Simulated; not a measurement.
# Si4O12Ti4, PBE +U: a self-consistent calculation at fixed positions

Program: an electronic-structure code (development build), plane waves with its own PAW datasets. The cell is a known structure type with other elements put in, at an estimated volume. It was generated, and needn't be a real material.

## Input

Lengths are in Å, energies in eV and positions fractional. Keys for the starting density, mixing and convergence are left out.

```yaml
crystal:
  lattice:
    - [2.46741547, 1.42456178, 5.15101188]
    - [-2.46741547, 4.27368533, 0.0]
    - [2.46741547, 7.12280888, -5.15101188]
  atoms:
    - { symbol: Si, position: [0.0, 0.25, 0.25] }
    - { symbol: Si, position: [0.5, 0.25, 0.75] }
    - { symbol: Si, position: [0.0, 0.75, 0.75] }
    - { symbol: Si, position: [0.5, 0.75, 0.25] }
    - { symbol: O, position: [0.35, 0.25, 0.6] }
    - { symbol: O, position: [0.85, 0.25, 0.1] }
    - { symbol: O, position: [0.15, 0.95, 0.4] }
    - { symbol: O, position: [0.65, 0.95, 0.9] }
    - { symbol: O, position: [0.0, 0.55, 0.25] }
    - { symbol: O, position: [0.5, 0.55, 0.75] }
    - { symbol: O, position: [0.15, 0.75, 0.9] }
    - { symbol: O, position: [0.65, 0.75, 0.4] }
    - { symbol: O, position: [0.35, 0.05, 0.1] }
    - { symbol: O, position: [0.85, 0.05, 0.6] }
    - { symbol: O, position: [0.0, 0.45, 0.75] }
    - { symbol: O, position: [0.5, 0.45, 0.25] }
    - { symbol: Ti, position: [0.0, 0.0, 0.0] }
    - { symbol: Ti, position: [0.5, 0.0, 0.5] }
    - { symbol: Ti, position: [0.0, 0.5, 0.5] }
    - { symbol: Ti, position: [0.5, 0.5, 0.0] }
kpoints:
  mp_grid: { grid: [3, 5, 3], shift: [0.0, 0.5, 0.0] }
magnetization:
  spin_polarized: true
scf:
  occupations: { method: fermi_dirac }
hamiltonian:
  pseudopotentials: { kind: paw }
  xc: pbe
  hubbard:
    projectors: all-electron-ortho-atomic
    sites: [{ species: Ti, l: d, u_eff: 6.44 }]
basis:
  ecutwfc: 420
```

## Result

- Free energy: -19351.2664 eV per cell, -967.5633 eV per atom (its zero depends on the PAW datasets)
- Energy extrapolated to zero smearing: -19351.2664 eV per cell
- Valence electrons: 136
- k-points at the start of the run: 23
- Spin: collinear
- Total spin moment of the cell: about 8.0 μB

Electrons near each atom are the smooth valence density's integral over a sphere (radii in Å: Si 1.40, O 0.95, Ti 1.40). The spheres may overlap, only waves up to 11 Å⁻¹ are summed, and the values aren't ionic charges. The spin moments are the program's own, from other spheres that don't overlap.

| Atom | Electrons | Spin moment, μB |
|---|---|---|
| Si 1 | 8.40 | 0.00 |
| Si 2 | 8.40 | 0.00 |
| Si 3 | 8.40 | 0.00 |
| Si 4 | 8.40 | 0.00 |
| O 5 | 5.98 | 0.00 |
| O 6 | 5.98 | 0.00 |
| O 7 | 5.98 | 0.00 |
| O 8 | 5.98 | 0.00 |
| O 9 | 5.98 | 0.00 |
| O 10 | 5.98 | 0.00 |
| O 11 | 5.98 | 0.00 |
| O 12 | 5.98 | 0.00 |
| O 13 | 5.98 | 0.00 |
| O 14 | 5.98 | 0.00 |
| O 15 | 5.98 | 0.00 |
| O 16 | 5.98 | 0.00 |
| Ti 17 | 11.08 | 1.42 |
| Ti 18 | 11.08 | 1.42 |
| Ti 19 | 11.08 | 1.42 |
| Ti 20 | 11.08 | 1.42 |

Long-wave Fourier components of the smooth valence density, as its integral over the cell times exp(-iG·r), in electrons:

| h k l | d, Å | Re | Im |
|---|---|---|---|
| 0 0 2 | 3.740 | 20.0 | 0.00 |
| 1 1 1 | 3.740 | 20.0 | 0.00 |
| 1 -1 -1 | 3.740 | 20.0 | 0.00 |
| 2 0 0 | 2.866 | 39.0 | 0.00 |
| 1 -1 -3 | 2.866 | 39.0 | 0.00 |
| 1 1 -1 | 2.866 | 39.0 | 0.00 |
| 2 0 -2 | 2.575 | -25.7 | 0.00 |
| 1 1 3 | 2.467 | 3.75 | 0.00 |
| 1 -1 1 | 2.467 | 3.75 | 0.00 |
| 0 2 2 | 2.467 | 3.76 | 0.00 |
| 2 -1 0 | 2.225 | -35.0 | 0.00 |
| 2 1 2 | 2.225 | 35.0 | 0.00 |
| 0 1 4 | 2.225 | -35.0 | 0.00 |
| 0 1 -2 | 2.225 | 35.0 | 0.00 |

This state isn't known to be the ground state.
